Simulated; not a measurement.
# Ni2In2Cl2O10, r2SCAN: a self-consistent calculation at fixed positions

Program: an electronic-structure code (development build), plane waves with its own PAW datasets. The cell is a known structure type with other elements put in, then strained and with its atoms displaced. It was generated, and needn't be a real material.

## Input

Lengths are in Å, energies in eV and positions fractional. Keys for the starting density, mixing and convergence are left out.

```yaml
crystal:
  lattice:
    - [6.771431, 0.00056, 0.008696]
    - [-2.486005, 6.419699, -0.012348]
    - [-0.491614, -1.912622, 4.910243]
  atoms:
    - { symbol: Ni, position: [0.362044, 0.73101, 0.828425] }
    - { symbol: Ni, position: [0.636694, 0.284349, 0.203839] }
    - { symbol: In, position: [0.220943, 0.972695, 0.438698] }
    - { symbol: In, position: [0.740432, 0.023979, 0.58919] }
    - { symbol: Cl, position: [0.171823, 0.376751, 0.168311] }
    - { symbol: Cl, position: [0.792293, 0.600575, 0.831819] }
    - { symbol: O, position: [0.468578, 0.039658, 0.751349] }
    - { symbol: O, position: [0.522811, 0.97157, 0.237651] }
    - { symbol: O, position: [0.220961, 0.623189, 0.449379] }
    - { symbol: O, position: [0.715408, 0.34084, 0.565776] }
    - { symbol: O, position: [0.212776, 0.394792, 0.84214] }
    - { symbol: O, position: [0.744508, 0.532251, 0.139554] }
    - { symbol: O, position: [0.901064, 0.209973, 0.031573] }
    - { symbol: O, position: [0.082507, 0.770055, 0.917033] }
    - { symbol: O, position: [0.332408, 0.26791, 0.291835] }
    - { symbol: O, position: [0.668129, 0.732597, 0.735356] }
kpoints:
  mp_grid: { grid: [3, 3, 4], shift: [0.5, 0.0, 0.0] }
magnetization:
  spin_polarized: false
scf:
  occupations: { method: methfessel_paxton, width: 0.0306 }
  lower_state_search: "off"
hamiltonian:
  pseudopotentials: { kind: paw }
  xc: r2scan
basis:
  ecutwfc: 500
```

## Result

- Free energy: -30740.5110 eV per cell, -1921.2819 eV per atom (its zero depends on the PAW datasets)
- Energy extrapolated to zero smearing: -30740.5112 eV per cell
- Valence electrons: 136
- k-points at the start of the run: 19
- Spin: not polarised

Electrons near each atom are the smooth valence density's integral over a sphere (radii in Å: Ni 1.38, In 1.40, Cl 1.28, O 0.95). The spheres may overlap, only waves up to 11 Å⁻¹ are summed, and the values aren't ionic charges.

| Atom | Electrons |
|---|---|
| Ni 1 | 17.47 |
| Ni 2 | 18.19 |
| In 3 | 11.27 |
| In 4 | 11.43 |
| Cl 5 | 7.03 |
| Cl 6 | 7.13 |
| O 7 | 5.65 |
| O 8 | 5.61 |
| O 9 | 5.61 |
| O 10 | 5.67 |
| O 11 | 5.50 |
| O 12 | 5.63 |
| O 13 | 5.64 |
| O 14 | 5.54 |
| O 15 | 5.63 |
| O 16 | 5.75 |

Long-wave Fourier components of the smooth valence density, as its integral over the cell times exp(-iG·r), in electrons:

| h k l | d, Å | Re | Im |
|---|---|---|---|
| 1 0 0 | 6.149 | -22.4 | 0.80 |
| 0 1 0 | 5.979 | 2.50 | -3.44 |
| 1 -1 0 | 5.581 | -28.6 | -2.91 |
| 0 0 1 | 4.908 | 3.96 | 2.96 |
| 0 1 -1 | 4.732 | 17.9 | -0.93 |
| 1 0 -1 | 4.348 | -2.90 | 0.09 |
| 1 -1 1 | 3.957 | -25.3 | 2.86 |
| 1 1 0 | 3.610 | 13.4 | -0.36 |
| 1 1 -1 | 3.572 | -7.00 | -3.43 |
| 1 0 1 | 3.471 | 7.81 | 1.76 |
| 1 -1 -1 | 3.463 | 22.4 | 3.97 |
| 2 -1 0 | 3.350 | 27.3 | 1.50 |
| 1 -2 0 | 3.267 | 2.89 | 3.99 |
| 0 1 1 | 3.256 | -47.8 | 5.04 |

This state isn't known to be the ground state.
